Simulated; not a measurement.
# Au2Br6Cs2, PBE: a self-consistent calculation at fixed positions

Program: an electronic-structure code (development build), plane waves with its own PAW datasets. The cell is strained, with displaced atoms. It was generated, and needn't be a real material.

## Input

Lengths are in Å, energies in eV and positions fractional. Keys for the starting density, mixing and convergence are left out.

```yaml
crystal:
  lattice:
    - [-0.066006, 7.498955, -0.151422]
    - [7.678114, -0.066006, -0.059312]
    - [3.849274, 3.826812, -5.711799]
  atoms:
    - { symbol: Au, position: [0.004464, 0.028981, 0.965815] }
    - { symbol: Au, position: [0.532762, 0.507235, 0.005813] }
    - { symbol: Br, position: [0.263854, 0.276429, 0.959345] }
    - { symbol: Br, position: [0.220646, 0.785026, 0.012613] }
    - { symbol: Br, position: [0.762495, 0.793298, 0.020425] }
    - { symbol: Br, position: [0.789675, 0.238143, 0.993339] }
    - { symbol: Br, position: [0.744107, 0.699898, 0.58561] }
    - { symbol: Br, position: [0.302927, 0.300931, 0.407985] }
    - { symbol: Cs, position: [0.74875, 0.256821, 0.496714] }
    - { symbol: Cs, position: [0.256736, 0.765173, 0.494694] }
kpoints:
  mp_grid: { grid: [3, 3, 3], shift: [0.0, 0.0, 0.5] }
magnetization:
  spin_polarized: false
scf:
  occupations: { method: fermi_dirac }
  lower_state_search: "off"
hamiltonian:
  pseudopotentials: { kind: paw }
  xc: pbe
basis:
  ecutwfc: 420
```

## Result

- Free energy: -54346.9604 eV per cell, -5434.6960 eV per atom (its zero depends on the PAW datasets)
- Energy extrapolated to zero smearing: -54346.9582 eV per cell
- Valence electrons: 98
- k-points at the start of the run: 14
- Spin: not polarised

Electrons near each atom are the smooth valence density's integral over a sphere (radii in Å: Au 1.40, Br 1.40, Cs 1.40). The spheres may overlap, only waves up to 11 Å⁻¹ are summed, and the values aren't ionic charges.

| Atom | Electrons |
|---|---|
| Au 1 | 18.09 |
| Au 2 | 18.04 |
| Br 3 | 6.05 |
| Br 4 | 6.09 |
| Br 5 | 6.29 |
| Br 6 | 6.25 |
| Br 7 | 6.20 |
| Br 8 | 6.31 |
| Cs 9 | 6.68 |
| Cs 10 | 6.68 |

Long-wave Fourier components of the smooth valence density, as its integral over the cell times exp(-iG·r), in electrons:

| h k l | d, Å | Re | Im |
|---|---|---|---|
| 0 1 1 | 6.380 | 2.12 | 1.19 |
| 1 0 1 | 6.348 | 0.15 | 7.44 |
| 0 1 0 | 6.286 | -1.29 | -2.52 |
| 1 0 0 | 6.117 | 0.28 | 3.11 |
| 0 0 1 | 5.603 | 31.9 | 2.83 |
| 1 -1 0 | 5.411 | 30.7 | -1.26 |
| 1 1 1 | 5.315 | 30.3 | -4.03 |
| 1 1 2 | 3.934 | 30.1 | -0.83 |
| 1 -1 1 | 3.927 | 29.6 | 5.30 |
| 1 -1 -1 | 3.858 | 29.6 | -0.97 |
| 0 2 1 | 3.838 | 29.6 | -0.60 |
| 1 1 0 | 3.782 | 28.6 | -4.41 |
| 2 0 1 | 3.747 | 26.7 | -4.59 |
| 1 0 2 | 3.398 | 8.19 | 7.99 |

This state isn't known to be the ground state.
